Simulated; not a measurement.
# I4F4La6, r2SCAN: a self-consistent calculation at fixed positions

Program: an electronic-structure code (development build), plane waves with its own PAW datasets. The cell is a known structure type with other elements put in, at an estimated volume. It was generated, and needn't be a real material.

## Input

Lengths are in Å, energies in eV and positions fractional. Keys for the starting density, mixing and convergence are left out.

```yaml
crystal:
  lattice:
    - [0.0, 4.216351, 0.0]
    - [9.63206, -2.108176, 0.0]
    - [-3.334072, 2.108176, -10.281419]
  atoms:
    - { symbol: I, position: [0.57516, 0.98286, 0.83254] }
    - { symbol: I, position: [0.42484, 0.01714, 0.16746] }
    - { symbol: F, position: [0.07274, 0.61374, 0.46826] }
    - { symbol: F, position: [0.92726, 0.38626, 0.53174] }
    - { symbol: La, position: [0.46514, 0.62346, 0.69318] }
    - { symbol: La, position: [0.53486, 0.37654, 0.30682] }
    - { symbol: La, position: [0.1689, 0.94798, 0.61018] }
    - { symbol: La, position: [0.8311, 0.05202, 0.38982] }
    - { symbol: La, position: [0.24622, 0.68896, 0.19652] }
    - { symbol: La, position: [0.75378, 0.31104, 0.80348] }
    - { symbol: I, position: [0.85877, 0.65994, 0.9424] }
    - { symbol: I, position: [0.14123, 0.34006, 0.0576] }
    - { symbol: F, position: [0.65929, 0.73369, 0.41511] }
    - { symbol: F, position: [0.34071, 0.26631, 0.58489] }
kpoints:
  mp_grid: { grid: [5, 2, 2], shift: [0.5, 0.0, 0.5] }
magnetization:
  spin_polarized: false
scf:
  occupations: { method: fermi_dirac }
  lower_state_search: "off"
hamiltonian:
  pseudopotentials: { kind: paw }
  xc: r2scan
basis:
  ecutwfc: 500
```

## Result

- Free energy: -70952.4401 eV per cell, -5068.0314 eV per atom (its zero depends on the PAW datasets)
- Energy extrapolated to zero smearing: -70952.2587 eV per cell
- Valence electrons: 162
- k-points at the start of the run: 10
- Spin: not polarised

Electrons near each atom are the smooth valence density's integral over a sphere (radii in Å: I 1.40, F 0.96, La 1.40). The spheres may overlap, only waves up to 11 Å⁻¹ are summed, and the values aren't ionic charges.

| Atom | Electrons |
|---|---|
| I 1 | 15.19 |
| I 2 | 15.19 |
| F 3 | 6.64 |
| F 4 | 6.64 |
| La 5 | 8.11 |
| La 6 | 8.11 |
| La 7 | 8.21 |
| La 8 | 8.21 |
| La 9 | 8.15 |
| La 10 | 8.15 |
| I 11 | 15.16 |
| I 12 | 15.16 |
| F 13 | 6.64 |
| F 14 | 6.64 |

Long-wave Fourier components of the smooth valence density, as its integral over the cell times exp(-iG·r), in electrons:

| h k l | d, Å | Re | Im |
|---|---|---|---|
| 0 0 1 | 10.281 | 5.11 | 0.00 |
| 0 1 0 | 9.162 | 0.21 | 0.00 |
| 0 1 -1 | 8.214 | 3.09 | 0.00 |
| 0 1 1 | 5.985 | -1.86 | 0.00 |
| 0 1 -2 | 5.223 | -7.29 | 0.00 |
| 0 0 2 | 5.141 | 5.04 | 0.00 |
| 0 2 -1 | 4.767 | 1.43 | 0.00 |
| 0 2 0 | 4.581 | 5.36 | 0.00 |
| 0 2 -2 | 4.107 | -27.9 | 0.00 |
| 1 -1 1 | 4.084 | -7.33 | 0.00 |
| 1 0 0 | 4.084 | -7.34 | 0.00 |
| 0 1 2 | 3.989 | -34.3 | 0.00 |
| 1 0 1 | 3.977 | -16.3 | 0.00 |
| 1 -1 0 | 3.977 | -16.3 | 0.00 |

This state isn't known to be the ground state.
